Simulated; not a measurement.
# B2Co3Hf, r2SCAN: a self-consistent calculation at fixed positions

Program: an electronic-structure code (development build), plane waves with its own PAW datasets. The cell is strained, with displaced atoms. It was generated, and needn't be a real material.

## Input

Lengths are in Å, energies in eV and positions fractional. Keys for the starting density, mixing and convergence are left out.

```yaml
crystal:
  lattice:
    - [2.412083, 4.190841, -0.19243]
    - [-2.32967, 4.14326, -0.049731]
    - [-0.089512, -0.0877, 2.935514]
  atoms:
    - { symbol: B, position: [0.303482, 0.349744, 0.974472] }
    - { symbol: B, position: [0.659846, 0.633843, 0.989237] }
    - { symbol: Co, position: [0.480577, 0.504194, 0.509965] }
    - { symbol: Co, position: [0.513686, 0.933924, 0.521337] }
    - { symbol: Co, position: [0.014693, 0.530115, 0.499467] }
    - { symbol: Hf, position: [0.996201, 0.99608, 0.051906] }
kpoints:
  mp_grid: { grid: [4, 5, 6], shift: [0.5, 0.0, 0.5] }
magnetization:
  spin_polarized: false
scf:
  occupations: { method: fermi_dirac }
  lower_state_search: "off"
hamiltonian:
  pseudopotentials: { kind: paw }
  xc: r2scan
basis:
  ecutwfc: 500
```

## Result

- Free energy: -31441.4790 eV per cell, -5240.2465 eV per atom (its zero depends on the PAW datasets)
- Energy extrapolated to zero smearing: -31441.4219 eV per cell
- Valence electrons: 83
- k-points at the start of the run: 60
- Spin: not polarised

Electrons near each atom are the smooth valence density's integral over a sphere (radii in Å: B 1.15, Co 1.39, Hf 1.40). The spheres may overlap, only waves up to 11 Å⁻¹ are summed, and the values aren't ionic charges.

| Atom | Electrons |
|---|---|
| B 1 | 3.40 |
| B 2 | 3.59 |
| Co 3 | 18.18 |
| Co 4 | 17.95 |
| Co 5 | 18.12 |
| Hf 6 | 24.19 |

Long-wave Fourier components of the smooth valence density, as its integral over the cell times exp(-iG·r), in electrons:

| h k l | d, Å | Re | Im |
|---|---|---|---|
| 1 1 0 | 4.161 | 5.83 | 1.45 |
| 1 0 0 | 4.146 | 4.59 | -1.58 |
| 0 1 0 | 4.085 | 2.73 | 9.32 |
| 0 0 1 | 2.928 | -18.5 | -2.71 |
| 1 0 -1 | 2.489 | 24.4 | 8.96 |
| 1 1 -1 | 2.463 | 22.9 | 5.53 |
| 2 1 0 | 2.412 | 5.95 | 5.99 |
| 0 1 1 | 2.406 | 24.2 | -10.7 |
| 1 2 0 | 2.376 | 6.86 | -11.8 |
| 1 -1 0 | 2.367 | 6.41 | 6.00 |
| 0 1 -1 | 2.354 | 24.6 | -2.37 |
| 1 1 1 | 2.332 | 23.1 | -5.41 |
| 1 0 1 | 2.305 | 23.3 | -5.09 |
| 2 2 0 | 2.080 | 37.7 | 3.65 |

This state isn't known to be the ground state.
